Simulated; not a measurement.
# Tb2Ni2, PBE: a self-consistent calculation at fixed positions

Program: an electronic-structure code (development build), plane waves with its own PAW datasets. The cell is a known structure type with other elements put in, at an estimated volume. It was generated, and needn't be a real material.

## Input

Lengths are in Å, energies in eV and positions fractional. Keys for the starting density, mixing and convergence are left out.

```yaml
crystal:
  lattice:
    - [3.74746012, 0.0, 0.0]
    - [1.87373006, -5.140606, 0.0]
    - [0.0, 0.0, -4.18687858]
  atoms:
    - { symbol: Tb, position: [0.14, 0.72, 0.75], spin: 6, spin_axis: [1.0, 0.0, 0.0] }
    - { symbol: Tb, position: [0.86, 0.28, 0.25], spin: 6, spin_axis: [1.0, 0.0, 0.0] }
    - { symbol: Ni, position: [0.428, 0.144, 0.75], spin: 2, spin_axis: [1.0, 0.0, 0.0] }
    - { symbol: Ni, position: [0.572, 0.856, 0.25], spin: 2, spin_axis: [1.0, 0.0, 0.0] }
kpoints:
  mp_grid: { grid: [5, 4, 4], shift: [0.5, 0.5, 0.5] }
magnetization:
  noncollinear: true
  spin_orbit: false
  spin_spiral: { q: [0.0, 0.0, 0.0] }
scf:
  occupations: { method: fermi_dirac }
hamiltonian:
  pseudopotentials: { kind: paw }
  xc: pbe
basis:
  ecutwfc: 420
```

## Result

- Free energy: -31568.6299 eV per cell, -7892.1575 eV per atom (its zero depends on the PAW datasets)
- Energy extrapolated to zero smearing: -31568.4327 eV per cell
- Valence electrons: 74
- k-points at the start of the run: 20
- Spin: spinor wavefunctions

Electrons near each atom are the smooth valence density's integral over a sphere (radii in Å: Tb 1.40, Ni 1.38). The spheres may overlap, only waves up to 11 Å⁻¹ are summed, and the values aren't ionic charges. The spin moments are the program's own, under a smooth weight round each atom that overlaps its neighbours', so an atom can show some of a neighbour's spin and they needn't add up to the total. Each is in the spiral's frame at its atom.

| Atom | Electrons | Spin moment (x, y, z), μB |
|---|---|---|
| Tb 1 | 16.79 | 5.68, 0.00, 0.00 |
| Tb 2 | 16.79 | 5.68, 0.00, 0.00 |
| Ni 3 | 17.65 | 0.05, 0.00, 0.00 |
| Ni 4 | 17.65 | 0.05, 0.00, 0.00 |

Long-wave Fourier components of the smooth valence density, as its integral over the cell times exp(-iG·r), in electrons:

| h k l | d, Å | Re | Im |
|---|---|---|---|
| 0 1 0 | 5.141 | 14.3 | 0.00 |
| 1 0 0 | 3.521 | -9.87 | 0.00 |
| 1 1 0 | 3.521 | -9.88 | 0.00 |
| 0 1 1 | 3.246 | -1.73 | 0.00 |
| 0 1 -1 | 3.246 | 1.73 | 0.00 |
| 1 0 1 | 2.695 | 27.5 | 0.00 |
| 1 0 -1 | 2.695 | -27.5 | 0.00 |
| 1 1 1 | 2.695 | -27.5 | 0.00 |
| 1 1 -1 | 2.695 | 27.5 | 0.00 |
| 0 2 0 | 2.570 | -24.8 | 0.00 |
| 1 2 0 | 2.529 | -22.6 | 0.00 |
| 1 -1 0 | 2.529 | -22.6 | 0.00 |
| 0 2 1 | 2.191 | 28.1 | 0.00 |
| 0 2 -1 | 2.191 | -28.1 | 0.00 |

This state isn't known to be the ground state. An open f shell has many self-consistent states, and a run often ends in a higher one.
